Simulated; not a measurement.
# LaO6N3, PBE: a self-consistent calculation at fixed positions

Program: an electronic-structure code (development build), plane waves with its own PAW datasets. The cell matches entry 2203238 of the Crystallography Open Database, at 1.027 times its volume per atom.

## Input

Lengths are in Å, energies in eV and positions fractional. Keys for the starting density, mixing and convergence are left out.

```yaml
crystal:
  lattice:
    - [5.358713, 3.093854, 1.377316]
    - [-5.358713, 3.093854, 1.377316]
    - [0.0, -6.187708, 1.377316]
  atoms:
    - { symbol: La, position: [0.2723, 0.2723, 0.2723] }
    - { symbol: O, position: [0.5591, 0.15312, 0.15308] }
    - { symbol: O, position: [0.15308, 0.5591, 0.15312] }
    - { symbol: O, position: [0.15312, 0.15308, 0.5591] }
    - { symbol: O, position: [0.6049, 0.86067, 0.86063] }
    - { symbol: O, position: [0.86063, 0.6049, 0.86067] }
    - { symbol: O, position: [0.86067, 0.86063, 0.6049] }
    - { symbol: "N", position: [0.4255, 0.88584, 0.88586] }
    - { symbol: "N", position: [0.88586, 0.4255, 0.88584] }
    - { symbol: "N", position: [0.88584, 0.88586, 0.4255] }
kpoints:
  mp_grid: { grid: [5, 5, 5], shift: [0.5, 0.5, 0.5] }
magnetization:
  spin_polarized: false
scf:
  occupations: { method: fermi_dirac }
  lower_state_search: "off"
hamiltonian:
  pseudopotentials: { kind: paw }
  xc: pbe
basis:
  ecutwfc: 420
```

## Result

- Free energy: -10800.8984 eV per cell, -1080.0898 eV per atom (its zero depends on the PAW datasets)
- Energy extrapolated to zero smearing: -10800.8982 eV per cell
- Valence electrons: 62
- k-points at the start of the run: 23
- Spin: not polarised

Electrons near each atom are the smooth valence density's integral over a sphere (radii in Å: La 1.40, O 0.95, N 1.02). The spheres may overlap, only waves up to 11 Å⁻¹ are summed, and the values aren't ionic charges.

| Atom | Electrons |
|---|---|
| La 1 | 8.10 |
| O 2 | 5.98 |
| O 3 | 5.98 |
| O 4 | 5.98 |
| O 5 | 5.94 |
| O 6 | 5.94 |
| O 7 | 5.94 |
| N 8 | 5.95 |
| N 9 | 5.95 |
| N 10 | 5.95 |

Long-wave Fourier components of the smooth valence density, as its integral over the cell times exp(-iG·r), in electrons:

| h k l | d, Å | Re | Im |
|---|---|---|---|
| 0 1 -1 | 5.359 | 4.95 | 0.00 |
| 1 0 -1 | 5.359 | 4.95 | 0.00 |
| 1 -1 0 | 5.359 | 4.95 | 0.00 |
| 0 0 1 | 3.775 | 4.80 | 2.08 |
| 0 1 0 | 3.775 | 4.80 | 2.08 |
| 1 0 0 | 3.775 | 4.80 | 2.08 |
| 1 1 -2 | 3.094 | -9.71 | 2.98 |
| 1 -2 1 | 3.094 | -9.71 | 2.98 |
| 2 -1 -1 | 3.094 | -9.71 | -2.98 |
| 1 1 -1 | 3.086 | -19.6 | 0.18 |
| 1 -1 1 | 3.086 | -19.6 | 0.18 |
| 1 -1 -1 | 3.086 | -19.6 | -0.18 |
| 0 2 -2 | 2.679 | 14.3 | -0.01 |
| 2 0 -2 | 2.679 | 14.3 | 0.01 |

This state isn't known to be the ground state.
